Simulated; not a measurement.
# PaNa3F8, r2SCAN: a self-consistent calculation at fixed positions

Program: an electronic-structure code (development build), plane waves with its own PAW datasets. The cell is a known structure type with other elements put in, at an estimated volume, with no exact symmetry. It was generated, and needn't be a real material.

## Input

Lengths are in Å, energies in eV and positions fractional. Keys for the starting density, mixing and convergence are left out.

```yaml
crystal:
  lattice:
    - [0.03784443, 5.6967054, 0.05087798]
    - [5.44938927, 0.03784443, -0.07258265]
    - [2.81596826, 2.81656006, -5.44764968]
  atoms:
    - { symbol: Pa, position: [0.961352, 0.985899, 0.016593] }
    - { symbol: Na, position: [0.26017, 0.750761, 0.501315] }
    - { symbol: Na, position: [0.785142, 0.284842, 0.485423] }
    - { symbol: Na, position: [0.542903, 0.527841, 0.986053] }
    - { symbol: F, position: [0.310028, 0.323411, 0.780826] }
    - { symbol: F, position: [0.316939, 0.865281, 0.777717] }
    - { symbol: F, position: [0.915768, 0.927724, 0.704358] }
    - { symbol: F, position: [0.845806, 0.3832, 0.787322] }
    - { symbol: F, position: [0.678702, 0.088462, 0.253829] }
    - { symbol: F, position: [0.648979, 0.655309, 0.226079] }
    - { symbol: F, position: [0.150262, 0.583055, 0.235012] }
    - { symbol: F, position: [0.088485, 0.084744, 0.287954] }
kpoints:
  mp_grid: { grid: [4, 4, 4], shift: [0.5, 0.0, 0.5] }
magnetization:
  spin_polarized: false
scf:
  occupations: { method: fermi_dirac, width: 0.103 }
  lower_state_search: "off"
hamiltonian:
  pseudopotentials: { kind: paw }
  xc: r2scan
basis:
  ecutwfc: 500
```

## Result

- Free energy: -24619.3291 eV per cell, -2051.6108 eV per atom (its zero depends on the PAW datasets)
- Energy extrapolated to zero smearing: -24619.3291 eV per cell
- Valence electrons: 96
- k-points at the start of the run: 32
- Spin: not polarised

Electrons near each atom are the smooth valence density's integral over a sphere (radii in Å: Pa 1.40, Na 1.40, F 0.96). The spheres may overlap, only waves up to 11 Å⁻¹ are summed, and the values aren't ionic charges.

| Atom | Electrons |
|---|---|
| Pa 1 | 9.70 |
| Na 2 | 8.33 |
| Na 3 | 8.41 |
| Na 4 | 8.40 |
| F 5 | 6.73 |
| F 6 | 6.72 |
| F 7 | 6.72 |
| F 8 | 6.74 |
| F 9 | 6.80 |
| F 10 | 6.80 |
| F 11 | 6.71 |
| F 12 | 6.71 |

Long-wave Fourier components of the smooth valence density, as its integral over the cell times exp(-iG·r), in electrons:

| h k l | d, Å | Re | Im |
|---|---|---|---|
| 0 0 1 | 5.435 | 2.80 | -1.17 |
| 1 0 0 | 5.084 | 9.03 | 2.73 |
| 1 0 1 | 5.007 | 2.67 | 3.01 |
| 0 1 1 | 4.923 | 0.48 | 0.98 |
| 0 1 0 | 4.819 | 3.09 | 1.67 |
| 1 1 1 | 3.965 | 0.30 | 1.68 |
| 1 -1 0 | 3.910 | 1.06 | 4.44 |
| 1 -1 -1 | 3.223 | 14.2 | -0.38 |
| 1 1 2 | 3.213 | 29.5 | -3.18 |
| 1 1 0 | 3.193 | 27.3 | -5.58 |
| 1 -1 1 | 3.127 | 29.2 | -0.98 |
| 1 0 -1 | 3.083 | -11.1 | 2.38 |
| 0 1 2 | 3.055 | 1.68 | -0.35 |
| 1 0 2 | 3.032 | -2.33 | 1.44 |

This state isn't known to be the ground state.
